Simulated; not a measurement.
# Mg2Dy4S4, r2SCAN: a self-consistent calculation at fixed positions

Program: an electronic-structure code (development build), plane waves with its own PAW datasets. The cell is a known structure type with other elements put in, at an estimated volume. It was generated, and needn't be a real material.

## Input

Lengths are in Å, energies in eV and positions fractional. Keys for the starting density, mixing and convergence are left out.

```yaml
crystal:
  lattice:
    - [7.366702, 0.0, 0.0]
    - [0.0, 7.366702, 0.0]
    - [0.0, 0.0, 4.324667]
  atoms:
    - { symbol: Mg, position: [0.0, 0.0, 0.0] }
    - { symbol: Mg, position: [0.5, 0.5, 0.0] }
    - { symbol: Dy, position: [0.1782, 0.6782, 0.5] }
    - { symbol: Dy, position: [0.3218, 0.1782, 0.5] }
    - { symbol: Dy, position: [0.8218, 0.3218, 0.5] }
    - { symbol: Dy, position: [0.6782, 0.8218, 0.5] }
    - { symbol: S, position: [0.38163, 0.88163, 0.0] }
    - { symbol: S, position: [0.11837, 0.38163, 0.0] }
    - { symbol: S, position: [0.61837, 0.11837, 0.0] }
    - { symbol: S, position: [0.88163, 0.61837, 0.0] }
kpoints:
  mp_grid: { grid: [3, 3, 4], shift: [0.0, 0.0, 0.0] }
magnetization:
  spin_polarized: false
scf:
  occupations: { method: fermi_dirac }
  lower_state_search: standard
hamiltonian:
  pseudopotentials: { kind: paw }
  xc: r2scan
basis:
  ecutwfc: 500
```

## Result

- Free energy: -49942.1030 eV per cell, -4994.2103 eV per atom (its zero depends on the PAW datasets)
- Energy extrapolated to zero smearing: -49941.4195 eV per cell
- Valence electrons: 124
- k-points at the start of the run: 19 (the crystal's symmetry wasn't imposed)
- Spin: not polarised

Electrons near each atom are the smooth valence density's integral over a sphere (radii in Å: Mg 1.40, Dy 1.40, S 1.32). The spheres may overlap, only waves up to 11 Å⁻¹ are summed, and the values aren't ionic charges.

| Atom | Electrons |
|---|---|
| Mg 1 | 8.78 |
| Mg 2 | 8.78 |
| Dy 3 | 17.80 |
| Dy 4 | 17.80 |
| Dy 5 | 17.80 |
| Dy 6 | 17.80 |
| S 7 | 5.37 |
| S 8 | 5.37 |
| S 9 | 5.37 |
| S 10 | 5.37 |

Long-wave Fourier components of the smooth valence density, as its integral over the cell times exp(-iG·r), in electrons:

| h k l | d, Å | Re | Im |
|---|---|---|---|
| 1 1 0 | 5.209 | -5.29 | 0.00 |
| 1 -1 0 | 5.209 | -5.29 | 0.00 |
| 0 0 1 | 4.325 | -29.4 | 0.00 |
| 0 2 0 | 3.683 | -19.1 | 0.00 |
| 2 0 0 | 3.683 | -19.1 | 0.00 |
| 1 1 1 | 3.327 | 18.1 | 0.00 |
| 1 1 -1 | 3.327 | 18.1 | 0.00 |
| 1 -1 1 | 3.327 | 18.1 | 0.00 |
| 1 -1 -1 | 3.327 | 18.1 | 0.00 |
| 1 2 0 | 3.295 | -29.8 | 0.00 |
| 1 -2 0 | 3.295 | 29.8 | 0.00 |
| 2 1 0 | 3.295 | 29.8 | 0.00 |
| 2 -1 0 | 3.295 | -29.8 | 0.00 |
| 0 2 1 | 2.804 | 44.0 | 0.00 |

This state isn't known to be the ground state.
